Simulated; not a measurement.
# P2NaTl, Hartree-Fock: a self-consistent calculation at fixed positions

Program: an electronic-structure code (development build), plane waves with its own PAW datasets. The cell is a known structure type with other elements put in, at an estimated volume. It was generated, and needn't be a real material.

## Input

Lengths are in Å, energies in eV and positions fractional. Keys for the starting density, mixing and convergence are left out.

```yaml
crystal:
  lattice:
    - [1.830195, 3.169985, 0.0]
    - [-1.830195, 3.169985, 0.0]
    - [0.0, -2.113323, 6.009595]
  atoms:
    - { symbol: P, position: [0.25, 0.25, 0.75] }
    - { symbol: P, position: [0.75, 0.75, 0.25] }
    - { symbol: Na, position: [0.5, 0.5, 0.5] }
    - { symbol: Tl, position: [0.0, 0.0, 0.0] }
kpoints:
  mp_grid: { grid: [4, 4, 2], shift: [0, 0, 0] }
magnetization:
  spin_polarized: false
scf:
  occupations: { method: fermi_dirac }
hamiltonian:
  pseudopotentials: { kind: paw }
  xc: hf
basis:
  ecutwfc: 420
```

## Result

The hybrid ran on the mesh above. Its free energy and density were then corrected to a 6×6×3 mesh, by adding the change that a PBE run showed between the two meshes.

- Free energy: -14267.3132 eV per cell, -3566.8283 eV per atom (its zero depends on the PAW datasets)
- Valence electrons: 32
- k-points at the start of the run: 14
- Spin: not polarised

Electrons near each atom are the smooth valence density's integral over a sphere (radii in Å: P 1.39, Na 1.40, Tl 1.40). The spheres may overlap, only waves up to 11 Å⁻¹ are summed, and the values aren't ionic charges.

| Atom | Electrons |
|---|---|
| P 1 | 4.51 |
| P 2 | 4.51 |
| Na 3 | 8.70 |
| Tl 4 | 11.54 |

Long-wave Fourier components of the smooth valence density, as its integral over the cell times exp(-iG·r), in electrons:

| h k l | d, Å | Re | Im |
|---|---|---|---|
| 0 0 1 | 6.010 | 2.64 | 0.00 |
| 0 1 0 | 3.122 | 0.46 | 0.00 |
| 1 0 0 | 3.122 | 0.46 | 0.00 |
| 1 1 -1 | 3.122 | 0.47 | 0.00 |
| 0 0 2 | 3.005 | 10.1 | 0.00 |
| 0 1 -1 | 2.990 | 10.0 | 0.00 |
| 1 0 -1 | 2.990 | 10.0 | 0.00 |
| 1 1 0 | 2.990 | 9.97 | 0.00 |
| 0 1 1 | 2.593 | 14.4 | 0.00 |
| 1 0 1 | 2.593 | 14.4 | 0.00 |
| 1 1 -2 | 2.593 | 14.4 | 0.00 |
| 1 0 -2 | 2.381 | -0.82 | 0.00 |
| 1 1 1 | 2.381 | -0.82 | 0.00 |
| 0 1 -2 | 2.381 | -0.82 | 0.00 |

This state isn't known to be the ground state.
